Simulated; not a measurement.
# Yb3Pd3Tl3, r2SCAN: a self-consistent calculation at fixed positions

Program: an electronic-structure code (development build), plane waves with its own PAW datasets. The cell is strained, with displaced atoms. It was generated, and needn't be a real material.

## Input

Lengths are in Å, energies in eV and positions fractional. Keys for the starting density, mixing and convergence are left out.

```yaml
crystal:
  lattice:
    - [3.910069, 6.799355, 0.050796]
    - [-3.895451, 6.790915, 0.007659]
    - [0.021789, 0.017047, 3.96578]
  atoms:
    - { symbol: Yb, position: [0.628617, 0.400233, 0.524574] }
    - { symbol: Yb, position: [0.354906, 0.052834, 0.401889] }
    - { symbol: Yb, position: [0.039613, 0.524211, 0.527233] }
    - { symbol: Pd, position: [0.022841, 0.985957, 0.54043] }
    - { symbol: Pd, position: [0.342303, 0.313162, 0.009979] }
    - { symbol: Pd, position: [0.695697, 0.665409, 0.95354] }
    - { symbol: Tl, position: [0.270332, 0.752346, 0.084446] }
    - { symbol: Tl, position: [0.741079, 0.025541, 0.005936] }
    - { symbol: Tl, position: [0.025673, 0.237089, 0.905617] }
kpoints:
  mp_grid: { grid: [3, 3, 5], shift: [0.0, 0.5, 0.5] }
magnetization:
  spin_polarized: false
scf:
  occupations: { method: fermi_dirac }
  lower_state_search: standard
hamiltonian:
  pseudopotentials: { kind: paw }
  xc: r2scan
basis:
  ecutwfc: 500
```

## Result

- Free energy: -96754.1159 eV per cell, -10750.4573 eV per atom (its zero depends on the PAW datasets)
- Energy extrapolated to zero smearing: -96753.9320 eV per cell
- Valence electrons: 165
- k-points at the start of the run: 23
- Spin: not polarised

Electrons near each atom are the smooth valence density's integral over a sphere (radii in Å: Yb 1.40, Pd 1.40, Tl 1.40). The spheres may overlap, only waves up to 11 Å⁻¹ are summed, and the values aren't ionic charges.

| Atom | Electrons |
|---|---|
| Yb 1 | 21.98 |
| Yb 2 | 22.19 |
| Yb 3 | 22.10 |
| Pd 4 | 17.51 |
| Pd 5 | 17.45 |
| Pd 6 | 17.23 |
| Tl 7 | 11.40 |
| Tl 8 | 11.37 |
| Tl 9 | 11.65 |

Long-wave Fourier components of the smooth valence density, as its integral over the cell times exp(-iG·r), in electrons:

| h k l | d, Å | Re | Im |
|---|---|---|---|
| 1 1 0 | 6.795 | -8.87 | -8.94 |
| 1 0 0 | 6.774 | 3.55 | -9.23 |
| 0 1 0 | 6.762 | -4.74 | -18.0 |
| 0 0 1 | 3.966 | -14.8 | 2.00 |
| 2 1 0 | 3.921 | 3.52 | 21.7 |
| 1 2 0 | 3.914 | 17.0 | -4.40 |
| 1 -1 0 | 3.903 | 10.2 | -24.7 |
| 1 0 1 | 3.443 | -30.5 | 20.5 |
| 1 1 1 | 3.438 | -8.07 | 11.9 |
| 0 1 -1 | 3.429 | 0.49 | 22.2 |
| 0 1 1 | 3.413 | 4.32 | -4.13 |
| 1 1 -1 | 3.412 | -11.2 | 1.09 |
| 1 0 -1 | 3.402 | 1.61 | -8.75 |
| 2 2 0 | 3.397 | 33.5 | -2.74 |

This state isn't known to be the ground state.
